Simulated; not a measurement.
# P2Se2U2, RPBE +U: a self-consistent calculation at fixed positions

Program: an electronic-structure code (development build), plane waves with its own PAW datasets. The cell matches entry 9008342 of the Crystallography Open Database, at 1.000 times its volume per atom.

## Input

Lengths are in Å, energies in eV and positions fractional. Keys for the starting density, mixing and convergence are left out.

```yaml
crystal:
  lattice:
    - [3.951517, 0.0, 0.0]
    - [0.0, 3.951517, 0.0]
    - [0.0, 0.0, 8.186071]
  symmetry: { detect: false, time_reversal: true }
  atoms:
    - { symbol: P, position: [0.0, 0.0, 0.0] }
    - { symbol: P, position: [0.5, 0.5, 0.0] }
    - { symbol: Se, position: [0.5, 0.0, 0.6435] }
    - { symbol: Se, position: [0.0, 0.5, 0.3565] }
    - { symbol: U, position: [0.5, 0.0, 0.261], spin: 2.0 }
    - { symbol: U, position: [0.0, 0.5, 0.739], spin: 2.0 }
kpoints:
  mp_grid: { grid: [5, 5, 3], shift: [0.0, 0.0, 0.5] }
magnetization:
  spin_polarized: true
scf:
  occupations: { method: fermi_dirac }
  lower_state_search: "off"
hamiltonian:
  pseudopotentials: { kind: paw }
  xc: rpbe
  hubbard:
    projectors: all-electron-ortho-atomic
    sites:
      - { l: p, u_eff: 0.0, site: 2 }
      - { l: p, u_eff: 0.0, site: 3 }
      - { l: f, u_eff: 3.39, site: 4 }
      - { l: f, u_eff: 3.39, site: 5 }
    v: [{ species: [U, Se], l: [f, p], v: 0.62, r_cut: 3.482 }]
basis:
  ecutwfc: 420
```

## Result

- Free energy: -40689.8925 eV per cell, -6781.6487 eV per atom (its zero depends on the PAW datasets)
- Energy extrapolated to zero smearing: -40689.8621 eV per cell
- Valence electrons: 70
- k-points at the start of the run: 38
- Spin: collinear
- Total spin moment of the cell: about 4.8 μB

Electrons near each atom are the smooth valence density's integral over a sphere (radii in Å: P 1.39, Se 1.40, U 1.40). The spheres may overlap, only waves up to 11 Å⁻¹ are summed, and the values aren't ionic charges. The spin moments are the program's own, from other spheres that don't overlap.

| Atom | Electrons | Spin moment, μB |
|---|---|---|
| P 1 | 4.47 | -0.03 |
| P 2 | 4.46 | -0.04 |
| Se 3 | 15.24 | -0.06 |
| Se 4 | 15.23 | -0.06 |
| U 5 | 10.83 | 1.99 |
| U 6 | 10.98 | 2.51 |

Long-wave Fourier components of the smooth valence density, as the integral over the cell of the density times exp(-iG·r), in electrons:

| h k l | d, Å | Re | Im |
|---|---|---|---|
| 0 0 1 | 8.186 | -11.6 | 0.07 |
| 0 0 2 | 4.093 | -16.4 | -0.07 |
| 0 1 0 | 3.951 | -0.09 | 0.00 |
| 1 0 0 | 3.951 | 0.09 | 0.00 |
| 0 1 1 | 3.559 | -0.01 | 4.93 |
| 0 1 -1 | 3.559 | 0.00 | -4.93 |
| 1 0 1 | 3.559 | 0.02 | -4.95 |
| 1 0 -1 | 3.559 | 0.01 | 4.94 |
| 0 1 2 | 2.843 | 0.16 | -19.2 |
| 0 1 -2 | 2.843 | 0.16 | 19.2 |
| 1 0 2 | 2.843 | -0.14 | 19.2 |
| 1 0 -2 | 2.843 | -0.16 | -19.2 |
| 1 1 0 | 2.794 | -27.5 | 0.01 |
| 1 -1 0 | 2.794 | -27.5 | 0.01 |

This state isn't known to be the ground state. An open f shell has many self-consistent states, and a run often ends in a higher one.
